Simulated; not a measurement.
# Lu2Ir4Si4, PBE0: a self-consistent calculation at fixed positions

Program: an electronic-structure code (development build), plane waves with its own PAW datasets. The cell is a known structure type with other elements put in, at an estimated volume. It was generated, and needn't be a real material.

## Input

Lengths are in Å, energies in eV and positions fractional. Keys for the starting density, mixing and convergence are left out.

```yaml
crystal:
  lattice:
    - [4.11838, 0.0, 0.0]
    - [0.0, 4.11838, 0.0]
    - [0.0, 0.0, 9.884717]
  atoms:
    - { symbol: Lu, position: [0.25, 0.25, 0.7474] }
    - { symbol: Lu, position: [0.75, 0.75, 0.2526] }
    - { symbol: Ir, position: [0.25, 0.25, 0.3724] }
    - { symbol: Ir, position: [0.75, 0.75, 0.6276] }
    - { symbol: Si, position: [0.75, 0.25, 0.5] }
    - { symbol: Si, position: [0.25, 0.75, 0.5] }
    - { symbol: Si, position: [0.25, 0.25, 0.1328] }
    - { symbol: Si, position: [0.75, 0.75, 0.8672] }
    - { symbol: Ir, position: [0.75, 0.25, 0.0] }
    - { symbol: Ir, position: [0.25, 0.75, 0.0] }
kpoints:
  mp_grid: { grid: [3, 3, 1], shift: [0, 0, 0] }
magnetization:
  spin_polarized: false
scf:
  occupations: { method: fermi_dirac, width: 0.1383 }
hamiltonian:
  pseudopotentials: { kind: paw }
  xc: pbe0
basis:
  ecutwfc: 420
```

## Result

The hybrid ran on the mesh above. Its free energy and density were then corrected to a 5×5×2 mesh, by adding the change that a PBE run showed between the two meshes.

- Free energy: -79753.9188 eV per cell, -7975.3919 eV per atom (its zero depends on the PAW datasets)
- Valence electrons: 134
- k-points at the start of the run: 3
- Spin: not polarised

Electrons near each atom are the smooth valence density's integral over a sphere (radii in Å: Lu 1.40, Ir 1.40, Si 1.40). The spheres may overlap, only waves up to 11 Å⁻¹ are summed, and the values aren't ionic charges.

| Atom | Electrons |
|---|---|
| Lu 1 | 22.73 |
| Lu 2 | 22.73 |
| Ir 3 | 16.45 |
| Ir 4 | 16.45 |
| Si 5 | 3.89 |
| Si 6 | 3.89 |
| Si 7 | 4.01 |
| Si 8 | 4.01 |
| Ir 9 | 16.22 |
| Ir 10 | 16.22 |

Long-wave Fourier components of the smooth valence density, as the integral over the cell of the density times exp(-iG·r), in electrons:

| h k l | d, Å | Re | Im |
|---|---|---|---|
| 0 0 1 | 9.885 | 6.68 | 0.00 |
| 0 0 2 | 4.942 | -11.2 | 0.00 |
| 0 1 1 | 3.802 | 18.4 | 0.00 |
| 0 1 -1 | 3.802 | -18.4 | 0.00 |
| 1 0 1 | 3.802 | 18.4 | 0.00 |
| 1 0 -1 | 3.802 | -18.4 | 0.00 |
| 0 0 3 | 3.295 | 34.9 | 0.00 |
| 0 1 2 | 3.164 | 17.5 | 0.00 |
| 0 1 -2 | 3.164 | -17.5 | 0.00 |
| 1 0 2 | 3.164 | 17.5 | 0.00 |
| 1 0 -2 | 3.164 | -17.5 | 0.00 |
| 1 1 0 | 2.912 | -33.6 | 0.00 |
| 1 -1 0 | 2.912 | 33.6 | 0.00 |
| 1 1 1 | 2.793 | 29.0 | 0.00 |

This state isn't known to be the ground state.
